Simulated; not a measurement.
# Ni5La2B4, PBE: a self-consistent calculation at fixed positions

Program: an electronic-structure code (development build), plane waves with its own PAW datasets. The cell is a slab in vacuum. It was generated, and needn't be a real material.

## Input

Lengths are in Å, energies in eV and positions fractional. Keys for the starting density, mixing and convergence are left out.

```yaml
crystal:
  lattice:
    - [5.568787, 0.0, 0.0]
    - [2.816938, -5.854645, 0.0]
    - [0.0, 0.0, 17.272219]
  atoms:
    - { symbol: Ni, position: [0.226207, 0.880317, 0.042706] }
    - { symbol: Ni, position: [0.566135, 0.243786, 0.163587] }
    - { symbol: Ni, position: [0.063457, 0.273372, 0.165657] }
    - { symbol: Ni, position: [0.752642, 0.880554, 0.051555] }
    - { symbol: La, position: [0.561103, 0.776493, 0.2012] }
    - { symbol: La, position: [0.776608, 0.332136, 0.011563] }
    - { symbol: B, position: [0.906851, 0.949636, 0.13691] }
    - { symbol: B, position: [0.347374, 0.203066, 0.074989] }
    - { symbol: B, position: [0.755004, 0.313621, 0.270528] }
    - { symbol: B, position: [0.935149, 0.998075, 0.233098] }
    - { symbol: Ni, position: [0.149507, 0.5607, 0.104249] }
kpoints:
  mp_grid: { grid: [4, 3, 1], shift: [0.5, 0.5, 0.0] }
magnetization:
  spin_polarized: false
scf:
  occupations: { method: fermi_dirac }
  lower_state_search: "off"
hamiltonian:
  pseudopotentials: { kind: paw }
  xc: pbe
basis:
  ecutwfc: 420
```

## Result

- Free energy: -42317.4454 eV per cell, -3847.0405 eV per atom (its zero depends on the PAW datasets)
- Energy extrapolated to zero smearing: -42317.3080 eV per cell
- Valence electrons: 124
- k-points at the start of the run: 6
- Spin: not polarised

Electrons near each atom are the smooth valence density's integral over a sphere (radii in Å: Ni 1.38, La 1.40, B 1.15). The spheres may overlap, only waves up to 11 Å⁻¹ are summed, and the values aren't ionic charges.

| Atom | Electrons |
|---|---|
| Ni 1 | 17.36 |
| Ni 2 | 17.81 |
| Ni 3 | 17.53 |
| Ni 4 | 17.72 |
| La 5 | 8.10 |
| La 6 | 8.13 |
| B 7 | 3.05 |
| B 8 | 2.58 |
| B 9 | 2.30 |
| B 10 | 2.68 |
| Ni 11 | 17.61 |

Long-wave Fourier components of the smooth valence density, as its integral over the cell times exp(-iG·r), in electrons:

| h k l | d, Å | Re | Im |
|---|---|---|---|
| 0 0 1 | 17.272 | 84.6 | -72.3 |
| 0 0 2 | 8.636 | 14.2 | -78.3 |
| 0 1 0 | 5.855 | 9.05 | -6.99 |
| 0 0 3 | 5.757 | -18.6 | -38.6 |
| 0 1 1 | 5.545 | -4.65 | 3.57 |
| 0 1 -1 | 5.545 | 23.0 | 4.58 |
| 1 1 0 | 5.040 | 0.61 | 10.7 |
| 1 0 0 | 5.018 | 9.68 | -0.38 |
| 0 1 2 | 4.846 | 3.35 | 23.2 |
| 0 1 -2 | 4.846 | 18.3 | 24.4 |
| 1 1 1 | 4.838 | 7.96 | 14.0 |
| 1 1 -1 | 4.838 | -6.34 | 7.05 |
| 1 0 1 | 4.819 | 8.82 | -7.17 |
| 1 0 -1 | 4.819 | 9.91 | 0.03 |

This state isn't known to be the ground state.
